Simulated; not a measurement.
# SiCu4Mg2Se8, PBE: a self-consistent calculation at fixed positions

Program: an electronic-structure code (development build), plane waves with its own PAW datasets. The cell is a crystal's, with a point defect. It was generated, and needn't be a real material.

## Input

Lengths are in Å, energies in eV and positions fractional. Keys for the starting density, mixing and convergence are left out.

```yaml
crystal:
  lattice:
    - [7.74762, -0.007226, 0.002502]
    - [-0.006176, 6.733565, -0.056817]
    - [0.002047, -0.054393, 6.435785]
  atoms:
    - { symbol: Si, position: [0.509831, 0.695095, 0.486294] }
    - { symbol: Cu, position: [0.264338, 0.154571, 0.488013] }
    - { symbol: Cu, position: [0.267071, 0.831145, 0.991406] }
    - { symbol: Cu, position: [0.74356, 0.171717, 0.494165] }
    - { symbol: Cu, position: [0.747694, 0.81506, 0.000379] }
    - { symbol: Mg, position: [0.007222, 0.67583, 0.498586] }
    - { symbol: Mg, position: [0.50715, 0.329349, 0.984585] }
    - { symbol: Se, position: [0.234696, 0.161929, 0.116018] }
    - { symbol: Se, position: [0.257682, 0.829081, 0.62084] }
    - { symbol: Se, position: [0.78012, 0.168015, 0.117165] }
    - { symbol: Se, position: [0.737352, 0.820199, 0.614176] }
    - { symbol: Se, position: [0.00502, 0.308712, 0.639888] }
    - { symbol: Se, position: [0.492596, 0.70395, 0.167023] }
    - { symbol: Se, position: [0.005892, 0.622205, 0.092504] }
    - { symbol: Se, position: [0.505945, 0.37311, 0.617919] }
kpoints:
  mp_grid: { grid: [3, 3, 3], shift: [0.0, 0.0, 0.5] }
magnetization:
  spin_polarized: false
scf:
  occupations: { method: fermi_dirac }
  lower_state_search: "off"
hamiltonian:
  pseudopotentials: { kind: paw }
  xc: pbe
basis:
  ecutwfc: 420
```

## Result

- Free energy: -74740.5946 eV per cell, -4982.7063 eV per atom (its zero depends on the PAW datasets)
- Energy extrapolated to zero smearing: -74740.4433 eV per cell
- Valence electrons: 228
- k-points at the start of the run: 14
- Spin: not polarised

Electrons near each atom are the smooth valence density's integral over a sphere (radii in Å: Si 1.40, Cu 1.40, Mg 1.40, Se 1.40). The spheres may overlap, only waves up to 11 Å⁻¹ are summed, and the values aren't ionic charges.

| Atom | Electrons |
|---|---|
| Si 1 | 4.12 |
| Cu 2 | 18.55 |
| Cu 3 | 18.69 |
| Cu 4 | 18.53 |
| Cu 5 | 18.52 |
| Mg 6 | 9.18 |
| Mg 7 | 9.08 |
| Se 8 | 14.98 |
| Se 9 | 15.30 |
| Se 10 | 14.95 |
| Se 11 | 15.37 |
| Se 12 | 14.92 |
| Se 13 | 15.44 |
| Se 14 | 14.91 |
| Se 15 | 15.24 |

Long-wave Fourier components of the smooth valence density, as its integral over the cell times exp(-iG·r), in electrons:

| h k l | d, Å | Re | Im |
|---|---|---|---|
| 1 0 0 | 7.748 | -5.27 | -1.04 |
| 0 1 0 | 6.733 | 22.8 | 5.24 |
| 0 0 1 | 6.435 | -3.29 | -0.14 |
| 1 -1 0 | 5.087 | -2.74 | -5.19 |
| 1 1 0 | 5.077 | 0.05 | -2.79 |
| 1 0 1 | 4.952 | -4.24 | 0.47 |
| 1 0 -1 | 4.949 | -3.90 | -1.98 |
| 0 1 -1 | 4.692 | -0.14 | 39.7 |
| 0 1 1 | 4.613 | -1.19 | 32.9 |
| 1 -1 1 | 4.016 | 5.06 | 3.51 |
| 1 1 -1 | 4.010 | 2.24 | -4.39 |
| 1 -1 -1 | 3.965 | -5.14 | -1.27 |
| 1 1 1 | 3.962 | -4.74 | 2.83 |
| 2 0 0 | 3.874 | -44.9 | 2.84 |

This state isn't known to be the ground state.
